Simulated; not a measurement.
# CFe3Ge, a composed functional: a self-consistent calculation at fixed positions

Program: an electronic-structure code (development build), plane waves with its own PAW datasets. The cell is a known structure type with other elements put in, at an estimated volume. It was generated, and needn't be a real material.

## Input

Lengths are in Å, energies in eV and positions fractional. Keys for the starting density, mixing and convergence are left out.

```yaml
crystal:
  lattice:
    - [3.926555, 0.0, 0.0]
    - [0.0, 3.926555, 0.0]
    - [0.0, 0.0, 3.926555]
  atoms:
    - { symbol: C, position: [0.5, 0.5, 0.5] }
    - { symbol: Fe, position: [0.5, 0.5, 0.0] }
    - { symbol: Fe, position: [0.0, 0.5, 0.5] }
    - { symbol: Fe, position: [0.5, 0.0, 0.5] }
    - { symbol: Ge, position: [0.0, 0.0, 0.0] }
kpoints:
  mp_grid: { grid: [3, 3, 3], shift: [0, 0, 0] }
magnetization:
  spin_polarized: false
scf:
  occupations: { method: gaussian, width: 0.1384 }
hamiltonian:
  pseudopotentials: { kind: paw }
  xc: { exchange: pbe, correlation: pbe, exx: { coeff: 0.309 } }
basis:
  ecutwfc: 420
```

## Result

The hybrid ran on the mesh above. Its free energy and density were then corrected to a 5×5×5 mesh, by adding the change that a PBE run showed between the two meshes.

- Free energy: -17977.2309 eV per cell, -3595.4462 eV per atom (its zero depends on the PAW datasets)
- Valence electrons: 66
- k-points at the start of the run: 4
- Spin: not polarised

Electrons near each atom are the smooth valence density's integral over a sphere (radii in Å: C 1.06, Fe 1.40, Ge 1.40). The spheres may overlap, only waves up to 11 Å⁻¹ are summed, and the values aren't ionic charges.

| Atom | Electrons |
|---|---|
| C 1 | 4.07 |
| Fe 2 | 16.06 |
| Fe 3 | 16.06 |
| Fe 4 | 16.06 |
| Ge 5 | 12.66 |

Long-wave Fourier components of the smooth valence density, as its integral over the cell times exp(-iG·r), in electrons:

| h k l | d, Å | Re | Im |
|---|---|---|---|
| 0 0 1 | 3.927 | -4.92 | 0.00 |
| 0 1 0 | 3.927 | -4.92 | 0.00 |
| 1 0 0 | 3.927 | -4.92 | 0.00 |
| 0 1 1 | 2.776 | 0.22 | 0.00 |
| 0 1 -1 | 2.776 | 0.22 | 0.00 |
| 1 0 1 | 2.776 | 0.22 | 0.00 |
| 1 0 -1 | 2.776 | 0.22 | 0.00 |
| 1 1 0 | 2.776 | 0.22 | 0.00 |
| 1 -1 0 | 2.776 | 0.22 | 0.00 |
| 1 1 1 | 2.267 | 34.6 | 0.00 |
| 1 1 -1 | 2.267 | 34.6 | 0.00 |
| 1 -1 1 | 2.267 | 34.6 | 0.00 |
| 1 -1 -1 | 2.267 | 34.6 | 0.00 |
| 0 0 2 | 1.963 | 33.0 | 0.00 |

This state isn't known to be the ground state.
